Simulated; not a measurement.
# ZrK2B2O6, a composed functional: a self-consistent calculation at fixed positions

Program: an electronic-structure code (development build), plane waves with its own PAW datasets. The cell matches entry 4331426 of the Crystallography Open Database, at 1.041 times its volume per atom.

## Input

Lengths are in Å, energies in eV and positions fractional. Keys for the starting density, mixing and convergence are left out.

```yaml
crystal:
  lattice:
    - [2.677058, 4.636799, 0.0]
    - [-2.677058, 4.636799, 0.0]
    - [0.0, -3.091199, 5.917936]
  atoms:
    - { symbol: Zr, position: [0.0, 0.0, 0.0] }
    - { symbol: K, position: [0.20963, 0.20963, 0.62889] }
    - { symbol: K, position: [0.79037, 0.79037, 0.37111] }
    - { symbol: B, position: [0.4033, 0.4034, 0.21] }
    - { symbol: B, position: [0.5967, 0.5966, 0.79] }
    - { symbol: O, position: [0.25359, 0.25359, 0.21267] }
    - { symbol: O, position: [0.70549, 0.25359, 0.21267] }
    - { symbol: O, position: [0.25359, 0.70549, 0.21267] }
    - { symbol: O, position: [0.29451, 0.74641, 0.78733] }
    - { symbol: O, position: [0.74641, 0.74641, 0.78733] }
    - { symbol: O, position: [0.74641, 0.29451, 0.78733] }
kpoints:
  mp_grid: { grid: [4, 4, 3], shift: [0.0, 0.0, 0.0] }
magnetization:
  spin_polarized: false
scf:
  occupations: { method: tetrahedron }
  lower_state_search: "off"
hamiltonian:
  pseudopotentials: { kind: paw }
  xc:
    exchange: { pbe: { weight: 1.0, kappa: 0.676, mu: 0.2386 } }
    correlation: lda
basis:
  ecutwfc: 420
```

## Result

- Free energy: -11152.0601 eV per cell, -1013.8236 eV per atom (its zero depends on the PAW datasets)
- Valence electrons: 72
- k-points at the start of the run: 26
- Spin: not polarised

Electrons near each atom are the smooth valence density's integral over a sphere (radii in Å: Zr 1.40, K 1.40, B 1.15, O 0.95). The spheres may overlap, only waves up to 11 Å⁻¹ are summed, and the values aren't ionic charges.

| Atom | Electrons |
|---|---|
| Zr 1 | 10.20 |
| K 2 | 7.87 |
| K 3 | 7.87 |
| B 4 | 5.05 |
| B 5 | 5.05 |
| O 6 | 5.90 |
| O 7 | 5.90 |
| O 8 | 5.90 |
| O 9 | 5.90 |
| O 10 | 5.90 |
| O 11 | 5.90 |

Long-wave Fourier components of the smooth valence density, as its integral over the cell times exp(-iG·r), in electrons:

| h k l | d, Å | Re | Im |
|---|---|---|---|
| 0 0 1 | 5.918 | 8.25 | 0.00 |
| 0 1 0 | 4.486 | 5.04 | 0.00 |
| 1 0 0 | 4.486 | 5.04 | 0.00 |
| 1 1 -1 | 4.486 | 5.04 | 0.00 |
| 0 1 -1 | 4.110 | 7.65 | 0.00 |
| 1 0 -1 | 4.110 | 7.65 | 0.00 |
| 1 1 0 | 4.110 | 7.65 | 0.00 |
| 0 1 1 | 3.206 | -0.34 | 0.00 |
| 1 0 1 | 3.206 | -0.34 | 0.00 |
| 1 1 -2 | 3.206 | -0.34 | 0.00 |
| 0 0 2 | 2.959 | -21.1 | 0.00 |
| 0 1 -2 | 2.819 | 23.3 | 0.00 |
| 1 0 -2 | 2.819 | 23.3 | 0.00 |
| 1 1 1 | 2.819 | 23.3 | 0.00 |

This state isn't known to be the ground state.
